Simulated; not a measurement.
# La6N2Si2Ce15Tl5, PBE: a self-consistent calculation at fixed positions

Program: an electronic-structure code (development build), plane waves with its own PAW datasets. The cell is a stack of two films. It was generated, and needn't be a real material.

## Input

Lengths are in Å, energies in eV and positions fractional. Keys for the starting density, mixing and convergence are left out.

```yaml
crystal:
  lattice:
    - [4.92496, -0.044268, 0.078036]
    - [0.044268, -4.970536, -0.16385]
    - [0.562332, 1.180717, 35.951465]
  atoms:
    - { symbol: La, position: [0.739321, 0.641213, 0.034757] }
    - { symbol: La, position: [0.798939, 0.616624, 0.170001] }
    - { symbol: La, position: [0.278321, 0.659755, 0.101302] }
    - { symbol: La, position: [0.259324, 0.633116, 0.249277] }
    - { symbol: La, position: [0.302273, 0.141293, 0.035318] }
    - { symbol: La, position: [0.265115, 0.112986, 0.172374] }
    - { symbol: "N", position: [0.262344, 0.630816, 0.029276] }
    - { symbol: "N", position: [0.293811, 0.669226, 0.172046] }
    - { symbol: Si, position: [0.797676, 0.119824, 0.101759] }
    - { symbol: Si, position: [0.751848, 0.147189, 0.239156] }
    - { symbol: Ce, position: [0.805746, 0.895235, 0.392051] }
    - { symbol: Ce, position: [0.828474, 0.876593, 0.532259] }
    - { symbol: Ce, position: [0.810671, 0.907849, 0.677489] }
    - { symbol: Ce, position: [0.828788, 0.932769, 0.8127] }
    - { symbol: Ce, position: [0.847729, 0.895123, 0.949715] }
    - { symbol: Ce, position: [0.323624, 0.402714, 0.393539] }
    - { symbol: Ce, position: [0.363862, 0.394497, 0.53631] }
    - { symbol: Ce, position: [0.324512, 0.416944, 0.676304] }
    - { symbol: Ce, position: [0.294081, 0.398942, 0.814026] }
    - { symbol: Ce, position: [0.313266, 0.413162, 0.957129] }
    - { symbol: Ce, position: [0.845156, 0.44679, 0.324223] }
    - { symbol: Ce, position: [0.777492, 0.37918, 0.466826] }
    - { symbol: Ce, position: [0.823561, 0.37634, 0.602126] }
    - { symbol: Ce, position: [0.770719, 0.415383, 0.745338] }
    - { symbol: Ce, position: [0.816341, 0.424318, 0.883615] }
    - { symbol: Tl, position: [0.289148, 0.890066, 0.325342] }
    - { symbol: Tl, position: [0.361531, 0.89842, 0.463719] }
    - { symbol: Tl, position: [0.290069, 0.906939, 0.603424] }
    - { symbol: Tl, position: [0.326005, 0.900442, 0.747003] }
    - { symbol: Tl, position: [0.306964, 0.900435, 0.884037] }
kpoints:
  mp_grid: { grid: [4, 4, 1], shift: [0.5, 0.5, 0.5] }
magnetization:
  spin_polarized: false
scf:
  occupations: { method: fermi_dirac }
  lower_state_search: "off"
hamiltonian:
  pseudopotentials: { kind: paw }
  xc: pbe
basis:
  ecutwfc: 420
```

## Result

- Free energy: -195401.8597 eV per cell, -6513.3953 eV per atom (its zero depends on the PAW datasets)
- Energy extrapolated to zero smearing: -195400.1356 eV per cell
- Valence electrons: 329
- k-points at the start of the run: 8
- Spin: not polarised

Electrons near each atom are the smooth valence density's integral over a sphere (radii in Å: La 1.40, N 1.02, Si 1.40, Ce 1.40, Tl 1.40). The spheres may overlap, only waves up to 11 Å⁻¹ are summed, and the values aren't ionic charges.

| Atom | Electrons |
|---|---|
| La 1 | 8.41 |
| La 2 | 8.33 |
| La 3 | 8.36 |
| La 4 | 8.20 |
| La 5 | 8.39 |
| La 6 | 8.41 |
| N 7 | 4.81 |
| N 8 | 4.88 |
| Si 9 | 3.03 |
| Si 10 | 2.96 |
| Ce 11 | 9.42 |
| Ce 12 | 9.42 |
| Ce 13 | 9.39 |
| Ce 14 | 9.42 |
| Ce 15 | 9.43 |
| Ce 16 | 9.39 |
| Ce 17 | 9.44 |
| Ce 18 | 9.39 |
| Ce 19 | 9.42 |
| Ce 20 | 9.40 |
| Ce 21 | 9.36 |
| Ce 22 | 9.42 |
| Ce 23 | 9.39 |
| Ce 24 | 9.43 |
| Ce 25 | 9.40 |
| Tl 26 | 11.44 |
| Tl 27 | 11.40 |
| Tl 28 | 11.37 |
| Tl 29 | 11.41 |
| Tl 30 | 11.38 |

Long-wave Fourier components of the smooth valence density, as its integral over the cell times exp(-iG·r), in electrons:

| h k l | d, Å | Re | Im |
|---|---|---|---|
| 0 0 1 | 35.879 | -6.64 | 16.2 |
| 0 0 2 | 17.939 | 7.26 | 6.35 |
| 0 0 3 | 11.960 | -2.10 | -7.07 |
| 0 0 4 | 8.970 | -5.83 | 0.56 |
| 0 0 5 | 7.176 | 4.56 | 11.8 |
| 0 0 6 | 5.980 | 10.6 | -9.35 |
| 0 0 7 | 5.126 | -1.80 | -28.6 |
| 0 1 0 | 4.962 | -3.99 | 23.6 |
| 0 1 -1 | 4.960 | -19.6 | -2.80 |
| 1 0 0 | 4.923 | -9.38 | -25.9 |
| 1 0 1 | 4.898 | -6.53 | -11.7 |
| 0 1 1 | 4.872 | 2.59 | 17.1 |
| 0 1 -2 | 4.866 | -2.77 | -8.53 |
| 1 0 -1 | 4.856 | 14.9 | -9.65 |

This state isn't known to be the ground state.
